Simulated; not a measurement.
# Ge4Ba2Al4, LDA: a self-consistent calculation at fixed positions

Program: an electronic-structure code (development build), plane waves with its own PAW datasets. The cell is strained, with displaced atoms. It was generated, and needn't be a real material.

## Input

Lengths are in Å, energies in eV and positions fractional. Keys for the starting density, mixing and convergence are left out.

```yaml
crystal:
  lattice:
    - [-0.017612, 8.58779, -0.081943]
    - [4.310383, -0.008806, -0.026803]
    - [2.193869, 2.208398, -6.910311]
  atoms:
    - { symbol: Ge, position: [0.179971, 0.394505, 0.225197] }
    - { symbol: Ge, position: [0.678522, 0.343583, 0.261629] }
    - { symbol: Ge, position: [0.302848, 0.592919, 0.702261] }
    - { symbol: Ge, position: [0.783311, 0.608938, 0.717261] }
    - { symbol: Ba, position: [0.003223, 0.086041, 0.970503] }
    - { symbol: Ba, position: [0.494937, 0.007729, 0.947642] }
    - { symbol: Al, position: [0.355751, 0.260387, 0.54012] }
    - { symbol: Al, position: [0.858504, 0.289676, 0.508972] }
    - { symbol: Al, position: [0.121459, 0.864962, 0.485021] }
    - { symbol: Al, position: [0.611963, 0.830531, 0.46791] }
kpoints:
  mp_grid: { grid: [3, 5, 3], shift: [0.5, 0.0, 0.5] }
magnetization:
  spin_polarized: false
scf:
  occupations: { method: fermi_dirac }
  lower_state_search: "off"
hamiltonian:
  pseudopotentials: { kind: paw }
  xc: lda
basis:
  ecutwfc: 420
```

## Result

- Free energy: -30475.0313 eV per cell, -3047.5031 eV per atom (its zero depends on the PAW datasets)
- Energy extrapolated to zero smearing: -30474.9867 eV per cell
- Valence electrons: 88
- k-points at the start of the run: 23
- Spin: not polarised

Electrons near each atom are the smooth valence density's integral over a sphere (radii in Å: Ge 1.40, Ba 1.40, Al 1.40). The spheres may overlap, only waves up to 11 Å⁻¹ are summed, and the values aren't ionic charges.

| Atom | Electrons |
|---|---|
| Ge 1 | 12.85 |
| Ge 2 | 13.03 |
| Ge 3 | 13.27 |
| Ge 4 | 13.05 |
| Ba 5 | 7.35 |
| Ba 6 | 7.35 |
| Al 7 | 2.26 |
| Al 8 | 2.02 |
| Al 9 | 1.97 |
| Al 10 | 2.13 |

Long-wave Fourier components of the smooth valence density, as its integral over the cell times exp(-iG·r), in electrons:

| h k l | d, Å | Re | Im |
|---|---|---|---|
| 1 0 0 | 8.152 | -1.74 | -0.17 |
| 0 0 1 | 6.875 | 1.01 | 3.32 |
| 1 0 1 | 6.327 | 2.11 | -4.24 |
| 1 0 -1 | 4.592 | 2.18 | 0.28 |
| 0 1 1 | 4.128 | -15.9 | -6.51 |
| 2 0 1 | 4.121 | -14.8 | -5.54 |
| 0 1 0 | 4.098 | -22.6 | -6.46 |
| 2 0 0 | 4.076 | -23.3 | -5.91 |
| 1 -1 0 | 3.820 | -1.42 | 4.03 |
| 1 1 1 | 3.819 | 0.33 | -3.91 |
| 1 0 2 | 3.599 | -4.36 | -3.82 |
| 1 -1 -1 | 3.560 | -0.27 | -1.57 |
| 1 1 0 | 3.521 | 0.45 | 0.49 |
| 0 0 2 | 3.438 | -28.4 | -7.61 |

This state isn't known to be the ground state.
